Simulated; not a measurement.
# Te4ZrC2, r2SCAN: a self-consistent calculation at fixed positions

Program: an electronic-structure code (development build), plane waves with its own PAW datasets. The cell is a known structure type with other elements put in, at an estimated volume, with no exact symmetry. It was generated, and needn't be a real material.

## Input

Lengths are in Å, energies in eV and positions fractional. Keys for the starting density, mixing and convergence are left out.

```yaml
crystal:
  lattice:
    - [0.09231443, 6.01214318, -0.07665289]
    - [5.99918979, 0.09231443, -0.09317772]
    - [3.14038601, 3.1300801, -6.14814577]
  atoms:
    - { symbol: Te, position: [0.403268, 0.381454, 0.735058] }
    - { symbol: Te, position: [0.605418, 0.113271, 0.25935] }
    - { symbol: Te, position: [0.882702, 0.878004, 0.773387] }
    - { symbol: Te, position: [0.138871, 0.642174, 0.230128] }
    - { symbol: Zr, position: [0.973963, 0.979172, 0.031764] }
    - { symbol: C, position: [0.771, 0.254909, 0.485201] }
    - { symbol: C, position: [0.512881, 0.535241, 0.982849] }
kpoints:
  mp_grid: { grid: [4, 4, 3], shift: [0.5, 0.5, 0.5] }
magnetization:
  spin_polarized: false
scf:
  occupations: { method: fermi_dirac }
  lower_state_search: "off"
hamiltonian:
  pseudopotentials: { kind: paw }
  xc: r2scan
basis:
  ecutwfc: 500
```

## Result

- Free energy: -32668.4417 eV per cell, -4666.9202 eV per atom (its zero depends on the PAW datasets)
- Energy extrapolated to zero smearing: -32668.4287 eV per cell
- Valence electrons: 84
- k-points at the start of the run: 24
- Spin: not polarised

Electrons near each atom are the smooth valence density's integral over a sphere (radii in Å: Te 1.40, Zr 1.40, C 1.06). The spheres may overlap, only waves up to 11 Å⁻¹ are summed, and the values aren't ionic charges.

| Atom | Electrons |
|---|---|
| Te 1 | 13.98 |
| Te 2 | 14.12 |
| Te 3 | 14.12 |
| Te 4 | 14.21 |
| Zr 5 | 10.45 |
| C 6 | 3.07 |
| C 7 | 3.10 |

Long-wave Fourier components of the smooth valence density, as its integral over the cell times exp(-iG·r), in electrons:

| h k l | d, Å | Re | Im |
|---|---|---|---|
| 0 0 1 | 6.060 | 11.2 | -1.96 |
| 0 1 1 | 5.440 | 7.93 | 4.93 |
| 1 0 1 | 5.437 | 6.80 | -2.55 |
| 1 0 0 | 5.331 | 3.28 | 4.33 |
| 0 1 0 | 5.309 | 7.39 | 0.54 |
| 1 1 1 | 4.309 | 8.32 | 5.29 |
| 1 -1 0 | 4.181 | 7.79 | -1.87 |
| 1 1 2 | 3.580 | 9.54 | -43.1 |
| 1 -1 -1 | 3.448 | 10.5 | -40.3 |
| 1 1 0 | 3.448 | 14.5 | 42.2 |
| 1 -1 1 | 3.435 | 12.5 | 40.8 |
| 0 1 2 | 3.399 | 2.74 | 0.91 |
| 1 0 2 | 3.392 | 0.83 | 2.16 |
| 1 0 -1 | 3.314 | 8.90 | 0.14 |

This state isn't known to be the ground state.
